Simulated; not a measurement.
# Re4B8, r2SCAN: a self-consistent calculation at fixed positions

Program: an electronic-structure code (development build), plane waves with its own PAW datasets. The cell is strained, with displaced atoms. It was generated, and needn't be a real material.

## Input

Lengths are in Å, energies in eV and positions fractional. Keys for the starting density, mixing and convergence are left out.

```yaml
crystal:
  lattice:
    - [4.399227, 2.568995, -0.000625]
    - [-1.408694, 2.46903, 0.009555]
    - [1.482141, 2.539885, 7.544667]
  atoms:
    - { symbol: Re, position: [0.046411, 0.373319, 0.245745] }
    - { symbol: Re, position: [0.499549, 0.86187, 0.265665] }
    - { symbol: Re, position: [0.458004, 0.147051, 0.736085] }
    - { symbol: Re, position: [0.96535, 0.639414, 0.73951] }
    - { symbol: B, position: [0.396691, 0.683088, 0.551692] }
    - { symbol: B, position: [0.894618, 0.216421, 0.55301] }
    - { symbol: B, position: [0.295404, 0.92829, 0.054934] }
    - { symbol: B, position: [0.803513, 0.497504, 0.062966] }
    - { symbol: B, position: [0.176687, 0.505062, 0.967621] }
    - { symbol: B, position: [0.672799, 0.984646, 0.954249] }
    - { symbol: B, position: [0.099801, 0.762633, 0.45223] }
    - { symbol: B, position: [0.614539, 0.233525, 0.465466] }
kpoints:
  mp_grid: { grid: [4, 6, 3], shift: [0.5, 0.5, 0.0] }
magnetization:
  spin_polarized: false
scf:
  occupations: { method: gaussian, width: 0.1124 }
  lower_state_search: "off"
hamiltonian:
  pseudopotentials: { kind: paw }
  xc: r2scan
basis:
  ecutwfc: 500
```

## Result

- Free energy: -44779.0318 eV per cell, -3731.5860 eV per atom (its zero depends on the PAW datasets)
- Energy extrapolated to zero smearing: -44779.0258 eV per cell
- Valence electrons: 84
- k-points at the start of the run: 36
- Spin: not polarised

Electrons near each atom are the smooth valence density's integral over a sphere (radii in Å: Re 1.40, B 1.15). The spheres may overlap, only waves up to 11 Å⁻¹ are summed, and the values aren't ionic charges.

| Atom | Electrons |
|---|---|
| Re 1 | 14.38 |
| Re 2 | 14.22 |
| Re 3 | 14.29 |
| Re 4 | 14.17 |
| B 5 | 3.68 |
| B 6 | 3.61 |
| B 7 | 3.59 |
| B 8 | 3.28 |
| B 9 | 3.43 |
| B 10 | 3.20 |
| B 11 | 3.60 |
| B 12 | 3.53 |

Long-wave Fourier components of the smooth valence density, as its integral over the cell times exp(-iG·r), in electrons:

| h k l | d, Å | Re | Im |
|---|---|---|---|
| 0 0 1 | 7.540 | -3.11 | -0.29 |
| 1 0 0 | 4.827 | -0.20 | -3.86 |
| 1 0 1 | 4.826 | -1.37 | -0.06 |
| 0 0 2 | 3.770 | -27.9 | -2.95 |
| 1 0 -1 | 3.579 | 3.99 | -0.49 |
| 1 0 2 | 3.578 | -0.23 | 1.15 |
| 0 1 1 | 2.797 | 0.04 | 0.43 |
| 0 1 0 | 2.790 | -0.86 | 0.77 |
| 1 0 -2 | 2.596 | 0.28 | 3.68 |
| 1 0 3 | 2.595 | -1.33 | -1.12 |
| 2 0 1 | 2.547 | -15.4 | -1.10 |
| 0 0 3 | 2.513 | 4.30 | -0.11 |
| 1 1 1 | 2.493 | -19.3 | -1.15 |
| 0 1 2 | 2.481 | -0.90 | 1.72 |

This state isn't known to be the ground state.
